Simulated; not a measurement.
# Cs4Ge2C4, r2SCAN0: a self-consistent calculation at fixed positions

Program: an electronic-structure code (development build), plane waves with its own PAW datasets. The cell is a known structure type with other elements put in, at an estimated volume. It was generated, and needn't be a real material.

## Input

Lengths are in Å, energies in eV and positions fractional. Keys for the starting density, mixing and convergence are left out.

```yaml
crystal:
  lattice:
    - [0.0, 0.0, 6.331449]
    - [6.673381, -3.520861, 3.165724]
    - [6.673381, 3.520861, -3.165724]
  atoms:
    - { symbol: Cs, position: [0.34, 0.0129, 0.6929] }
    - { symbol: Cs, position: [0.66, 0.9871, 0.3071] }
    - { symbol: Cs, position: [0.16, 0.6929, 0.0129] }
    - { symbol: Cs, position: [0.84, 0.3071, 0.9871] }
    - { symbol: Ge, position: [0.25, 0.5, 0.5] }
    - { symbol: Ge, position: [0.75, 0.5, 0.5] }
    - { symbol: C, position: [0.3252, 0.773, 0.4234] }
    - { symbol: C, position: [0.6748, 0.227, 0.5766] }
    - { symbol: C, position: [0.1748, 0.4234, 0.773] }
    - { symbol: C, position: [0.8252, 0.5766, 0.227] }
kpoints:
  mp_grid: { grid: [2, 2, 2], shift: [0, 0, 0] }
magnetization:
  spin_polarized: false
scf:
  occupations: { method: gaussian, width: 0.2053 }
hamiltonian:
  pseudopotentials: { kind: paw }
  xc: r2scan0
basis:
  ecutwfc: 500
```

## Result

The hybrid ran on the mesh above. Its free energy and density were then corrected to a 4×3×3 mesh, by adding the change that an r2SCAN run showed between the two meshes.

- Free energy: -32338.4845 eV per cell, -3233.8485 eV per atom (its zero depends on the PAW datasets)
- Valence electrons: 80
- k-points at the start of the run: 5
- Spin: not polarised

Electrons near each atom are the smooth valence density's integral over a sphere (radii in Å: Cs 1.40, Ge 1.40, C 1.06). The spheres may overlap, only waves up to 11 Å⁻¹ are summed, and the values aren't ionic charges.

| Atom | Electrons |
|---|---|
| Cs 1 | 6.68 |
| Cs 2 | 6.68 |
| Cs 3 | 6.68 |
| Cs 4 | 6.68 |
| Ge 5 | 12.73 |
| Ge 6 | 12.73 |
| C 7 | 3.20 |
| C 8 | 3.20 |
| C 9 | 3.20 |
| C 10 | 3.20 |

Long-wave Fourier components of the smooth valence density, as its integral over the cell times exp(-iG·r), in electrons:

| h k l | d, Å | Re | Im |
|---|---|---|---|
| 0 1 1 | 6.673 | 22.8 | 0.00 |
| 0 0 1 | 6.228 | -22.0 | 0.00 |
| 0 1 0 | 6.228 | -22.0 | 0.00 |
| 1 0 -2 | 3.847 | 4.40 | 0.00 |
| 1 1 1 | 3.847 | 4.40 | 0.00 |
| 1 -1 -1 | 3.847 | -4.40 | 0.00 |
| 1 2 0 | 3.847 | -4.40 | 0.00 |
| 0 1 2 | 3.761 | -28.6 | 0.00 |
| 0 2 1 | 3.761 | -28.6 | 0.00 |
| 0 1 -1 | 3.521 | 7.49 | 0.00 |
| 0 2 2 | 3.337 | -0.21 | 0.00 |
| 2 1 -1 | 3.166 | 3.26 | 0.00 |
| 0 0 2 | 3.114 | 19.1 | 0.00 |
| 0 2 0 | 3.114 | 19.1 | 0.00 |

This state isn't known to be the ground state.
